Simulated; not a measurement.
# Cr4V2C4, r2SCAN: a self-consistent calculation at fixed positions

Program: an electronic-structure code (development build), plane waves with its own PAW datasets. The cell is strained, with displaced atoms. It was generated, and needn't be a real material.

## Input

Lengths are in Å, energies in eV and positions fractional. Keys for the starting density, mixing and convergence are left out.

```yaml
crystal:
  lattice:
    - [2.808116, -0.00696, 0.010584]
    - [1.415379, -4.562154, 0.010409]
    - [-0.025956, 0.007715, -6.930421]
  atoms:
    - { symbol: Cr, position: [0.15013, 0.715318, 0.932803] }
    - { symbol: Cr, position: [0.868542, 0.284118, 0.427648] }
    - { symbol: Cr, position: [0.86715, 0.293738, 0.064151] }
    - { symbol: Cr, position: [0.122279, 0.725518, 0.566612] }
    - { symbol: V, position: [0.414647, 0.19052, 0.757564] }
    - { symbol: V, position: [0.599762, 0.804307, 0.253277] }
    - { symbol: C, position: [0.768856, 0.485307, 0.753538] }
    - { symbol: C, position: [0.25206, 0.520437, 0.254655] }
    - { symbol: C, position: [0.504101, 0.992355, 0.004842] }
    - { symbol: C, position: [0.517975, 0.996723, 0.498248] }
kpoints:
  mp_grid: { grid: [7, 4, 3], shift: [0.5, 0.5, 0.5] }
magnetization:
  spin_polarized: false
scf:
  occupations: { method: fermi_dirac }
  lower_state_search: "off"
hamiltonian:
  pseudopotentials: { kind: paw }
  xc: r2scan
basis:
  ecutwfc: 500
```

## Result

- Free energy: -20372.5733 eV per cell, -2037.2573 eV per atom (its zero depends on the PAW datasets)
- Energy extrapolated to zero smearing: -20372.4615 eV per cell
- Valence electrons: 98
- k-points at the start of the run: 42
- Spin: not polarised

Electrons near each atom are the smooth valence density's integral over a sphere (radii in Å: Cr 1.40, V 1.40, C 1.06). The spheres may overlap, only waves up to 11 Å⁻¹ are summed, and the values aren't ionic charges.

| Atom | Electrons |
|---|---|
| Cr 1 | 14.43 |
| Cr 2 | 14.31 |
| Cr 3 | 14.31 |
| Cr 4 | 14.41 |
| V 5 | 13.48 |
| V 6 | 13.72 |
| C 7 | 4.05 |
| C 8 | 4.11 |
| C 9 | 4.34 |
| C 10 | 4.37 |

Long-wave Fourier components of the smooth valence density, as its integral over the cell times exp(-iG·r), in electrons:

| h k l | d, Å | Re | Im |
|---|---|---|---|
| 0 0 1 | 6.930 | 0.55 | -0.36 |
| 0 1 0 | 4.559 | -2.42 | 0.75 |
| 0 1 -1 | 3.812 | -2.68 | -1.48 |
| 0 1 1 | 3.805 | 0.41 | -0.09 |
| 0 0 2 | 3.465 | 8.72 | 2.20 |
| 0 1 -2 | 2.762 | -2.99 | 0.45 |
| 0 1 2 | 2.756 | -0.78 | 0.23 |
| 1 1 0 | 2.687 | 4.00 | -0.38 |
| 1 0 0 | 2.680 | 6.29 | 0.63 |
| 1 1 -1 | 2.512 | 16.0 | -1.33 |
| 1 0 -1 | 2.505 | -15.4 | -0.81 |
| 1 1 1 | 2.499 | -15.4 | -0.52 |
| 1 0 1 | 2.494 | 13.1 | -1.26 |
| 0 0 3 | 2.310 | 0.54 | -0.21 |

This state isn't known to be the ground state.
